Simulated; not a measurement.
# AgNIr3, PBE: a self-consistent calculation at fixed positions

Program: an electronic-structure code (development build), plane waves with its own PAW datasets. The cell is a known structure type with other elements put in, at an estimated volume. It was generated, and needn't be a real material.

## Input

Lengths are in Å, energies in eV and positions fractional. Keys for the starting density, mixing and convergence are left out.

```yaml
crystal:
  lattice:
    - [4.06065087, 0.0, 0.0]
    - [0.0, 4.06065087, 0.0]
    - [0.0, 0.0, 4.06065087]
  atoms:
    - { symbol: Ag, position: [0.0, 0.0, 0.0] }
    - { symbol: "N", position: [0.5, 0.5, 0.5] }
    - { symbol: Ir, position: [0.0, 0.5, 0.5], spin: 1, spin_axis: [0.63168, -0.76338, 0.13503] }
    - { symbol: Ir, position: [0.5, 0.0, 0.5], spin: 1, spin_axis: [0.59088, -0.20272, -0.78088] }
    - { symbol: Ir, position: [0.5, 0.5, 0.0], spin: 1, spin_axis: [-0.02177, 0.0072, -0.99974] }
kpoints:
  mp_grid: { grid: [5, 5, 5], shift: [0.0, 0.0, 0.0] }
magnetization:
  noncollinear: true
  spin_orbit: false
scf:
  occupations: { method: methfessel_paxton, width: 0.2875 }
hamiltonian:
  pseudopotentials: { kind: paw }
  xc: pbe
basis:
  ecutwfc: 420
```

## Result

- Free energy: -43776.9542 eV per cell, -8755.3908 eV per atom (its zero depends on the PAW datasets)
- Energy extrapolated to zero smearing: -43776.9548 eV per cell
- Valence electrons: 75
- k-points at the start of the run: 27
- Spin: spinor wavefunctions, with every site's spin moment under 0.01 μB

Electrons near each atom are the smooth valence density's integral over a sphere (radii in Å: Ag 1.40, N 1.02, Ir 1.40). The spheres may overlap, only waves up to 11 Å⁻¹ are summed, and the values aren't ionic charges.

| Atom | Electrons |
|---|---|
| Ag 1 | 18.28 |
| N 2 | 5.33 |
| Ir 3 | 16.20 |
| Ir 4 | 16.20 |
| Ir 5 | 16.20 |

Long-wave Fourier components of the smooth valence density, as its integral over the cell times exp(-iG·r), in electrons:

| h k l | d, Å | Re | Im |
|---|---|---|---|
| 0 0 1 | 4.061 | -1.26 | 0.00 |
| 0 1 0 | 4.061 | -1.26 | 0.00 |
| 1 0 0 | 4.061 | -1.26 | 0.00 |
| 0 1 1 | 2.871 | 5.76 | 0.00 |
| 0 1 -1 | 2.871 | 5.76 | 0.00 |
| 1 0 1 | 2.871 | 5.76 | 0.00 |
| 1 0 -1 | 2.871 | 5.76 | 0.00 |
| 1 1 0 | 2.871 | 5.76 | 0.00 |
| 1 -1 0 | 2.871 | 5.76 | 0.00 |
| 1 1 1 | 2.344 | 29.7 | 0.00 |
| 1 1 -1 | 2.344 | 29.7 | 0.00 |
| 1 -1 1 | 2.344 | 29.7 | 0.00 |
| 1 -1 -1 | 2.344 | 29.7 | 0.00 |
| 0 0 2 | 2.030 | 28.2 | 0.00 |

This state isn't known to be the ground state.
